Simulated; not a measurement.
# F10Li4Be2, a composed functional: a self-consistent calculation at fixed positions

Program: an electronic-structure code (development build), plane waves with its own PAW datasets. The cell is a known structure type with other elements put in, then strained and with its atoms displaced. It was generated, and needn't be a real material.

## Input

Lengths are in Å, energies in eV and positions fractional. Keys for the starting density, mixing and convergence are left out.

```yaml
crystal:
  lattice:
    - [-0.030189, 5.00284, -0.016882]
    - [5.035428, -2.531975, -0.021354]
    - [2.845551, 0.006333, -6.929385]
  atoms:
    - { symbol: F, position: [0.232204, 0.023817, 0.721523] }
    - { symbol: F, position: [0.772658, 0.978531, 0.251685] }
    - { symbol: F, position: [0.977249, 0.344272, 0.862185] }
    - { symbol: F, position: [0.666871, 0.65556, 0.640155] }
    - { symbol: F, position: [0.98491, 0.623313, 0.197898] }
    - { symbol: F, position: [0.322717, 0.334641, 0.385519] }
    - { symbol: Li, position: [0.644394, 0.28669, 0.74036] }
    - { symbol: Li, position: [0.329239, 0.716276, 0.761532] }
    - { symbol: Li, position: [0.389371, 0.738907, 0.242455] }
    - { symbol: Li, position: [0.642906, 0.261542, 0.252178] }
    - { symbol: Be, position: [0.982536, 0.036842, 0.971521] }
    - { symbol: Be, position: [0.998245, 0.041001, 0.499485] }
    - { symbol: F, position: [0.396098, 0.149964, 0.036399] }
    - { symbol: F, position: [0.243086, 0.819402, 0.44013] }
    - { symbol: F, position: [0.570698, 0.807631, 0.965788] }
    - { symbol: F, position: [0.741305, 0.171282, 0.530594] }
kpoints:
  mp_grid: { grid: [4, 4, 3], shift: [0.0, 0.0, 0.5] }
magnetization:
  spin_polarized: false
scf:
  occupations: { method: fermi_dirac }
  lower_state_search: "off"
hamiltonian:
  pseudopotentials: { kind: paw }
  xc: { exchange: r2scan, correlation: pbe }
basis:
  ecutwfc: 500
```

## Result

- Free energy: -9115.2973 eV per cell, -569.7061 eV per atom (its zero depends on the PAW datasets)
- Energy extrapolated to zero smearing: -9115.0597 eV per cell
- Valence electrons: 86
- k-points at the start of the run: 26
- Spin: not polarised

Electrons near each atom are the smooth valence density's integral over a sphere (radii in Å: F 0.96, Li 1.40, Be 1.31). The spheres may overlap, only waves up to 11 Å⁻¹ are summed, and the values aren't ionic charges.

| Atom | Electrons |
|---|---|
| F 1 | 6.70 |
| F 2 | 6.70 |
| F 3 | 6.79 |
| F 4 | 6.66 |
| F 5 | 6.61 |
| F 6 | 6.73 |
| Li 7 | 3.61 |
| Li 8 | 3.27 |
| Li 9 | 3.96 |
| Li 10 | 3.30 |
| Be 11 | 1.98 |
| Be 12 | 2.36 |
| F 13 | 6.64 |
| F 14 | 6.58 |
| F 15 | 6.69 |
| F 16 | 6.69 |

Long-wave Fourier components of the smooth valence density, as its integral over the cell times exp(-iG·r), in electrons:

| h k l | d, Å | Re | Im |
|---|---|---|---|
| 0 0 1 | 6.912 | -3.78 | -1.67 |
| 0 1 1 | 4.797 | 3.31 | -0.12 |
| 0 1 0 | 4.632 | 9.77 | -0.65 |
| 1 -1 0 | 4.427 | -7.42 | 0.24 |
| 1 0 0 | 4.377 | -6.52 | 0.40 |
| 1 -1 -1 | 4.072 | -2.61 | 0.68 |
| 1 0 1 | 4.059 | -0.57 | -0.49 |
| 0 1 2 | 3.488 | 10.9 | -6.72 |
| 1 -1 1 | 3.459 | -0.97 | 4.72 |
| 0 0 2 | 3.456 | -3.96 | 2.15 |
| 1 0 -1 | 3.418 | -0.26 | 2.21 |
| 0 1 -1 | 3.304 | -2.73 | 0.73 |
| 1 0 2 | 3.001 | 0.87 | 0.30 |
| 1 -1 -2 | 2.995 | 9.87 | 6.26 |

This state isn't known to be the ground state.
